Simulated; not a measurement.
# Nb2Ru4, r2SCAN: a self-consistent calculation at fixed positions

Program: an electronic-structure code (development build), plane waves with its own PAW datasets. The cell is a known structure type with other elements put in, then strained and with its atoms displaced. It was generated, and needn't be a real material.

## Input

Lengths are in Å, energies in eV and positions fractional. Keys for the starting density, mixing and convergence are left out.

```yaml
crystal:
  lattice:
    - [0.032708, 3.484352, 3.383817]
    - [3.456079, 0.03592, 3.380606]
    - [3.51897, 3.544031, -0.02697]
  atoms:
    - { symbol: Nb, position: [0.02346, 0.007296, 0.992175] }
    - { symbol: Nb, position: [0.24355, 0.266857, 0.23136] }
    - { symbol: Ru, position: [0.622658, 0.625037, 0.628885] }
    - { symbol: Ru, position: [0.094693, 0.621153, 0.64743] }
    - { symbol: Ru, position: [0.611715, 0.656747, 0.100855] }
    - { symbol: Ru, position: [0.602604, 0.118555, 0.632595] }
kpoints:
  mp_grid: { grid: [5, 5, 5], shift: [0.0, 0.5, 0.5] }
magnetization:
  spin_polarized: false
scf:
  occupations: { method: fermi_dirac }
  lower_state_search: "off"
hamiltonian:
  pseudopotentials: { kind: paw }
  xc: r2scan
basis:
  ecutwfc: 500
```

## Result

- Free energy: -32688.4764 eV per cell, -5448.0794 eV per atom (its zero depends on the PAW datasets)
- Energy extrapolated to zero smearing: -32688.3813 eV per cell
- Valence electrons: 90
- k-points at the start of the run: 63
- Spin: not polarised

Electrons near each atom are the smooth valence density's integral over a sphere (radii in Å: Nb 1.40, Ru 1.40). The spheres may overlap, only waves up to 11 Å⁻¹ are summed, and the values aren't ionic charges.

| Atom | Electrons |
|---|---|
| Nb 1 | 11.58 |
| Nb 2 | 11.49 |
| Ru 3 | 16.02 |
| Ru 4 | 16.10 |
| Ru 5 | 16.09 |
| Ru 6 | 16.11 |

Long-wave Fourier components of the smooth valence density, as its integral over the cell times exp(-iG·r), in electrons:

| h k l | d, Å | Re | Im |
|---|---|---|---|
| 0 0 1 | 4.045 | -3.91 | 11.6 |
| 1 1 1 | 4.002 | -6.32 | -11.3 |
| 1 0 0 | 3.954 | -8.19 | 6.31 |
| 0 1 0 | 3.949 | -6.96 | 9.26 |
| 1 0 1 | 3.495 | -2.14 | -2.31 |
| 0 1 1 | 3.470 | -0.95 | 0.00 |
| 1 1 0 | 3.396 | -5.45 | -1.35 |
| 1 1 2 | 2.497 | 10.6 | -0.69 |
| 0 1 -1 | 2.444 | 10.5 | 1.83 |
| 1 0 -1 | 2.438 | 10.4 | -1.68 |
| 1 -1 0 | 2.429 | 9.94 | 0.43 |
| 2 1 1 | 2.427 | 9.84 | -0.08 |
| 1 2 1 | 2.417 | 9.97 | -3.01 |
| 1 0 2 | 2.122 | 9.48 | 14.6 |

This state isn't known to be the ground state.
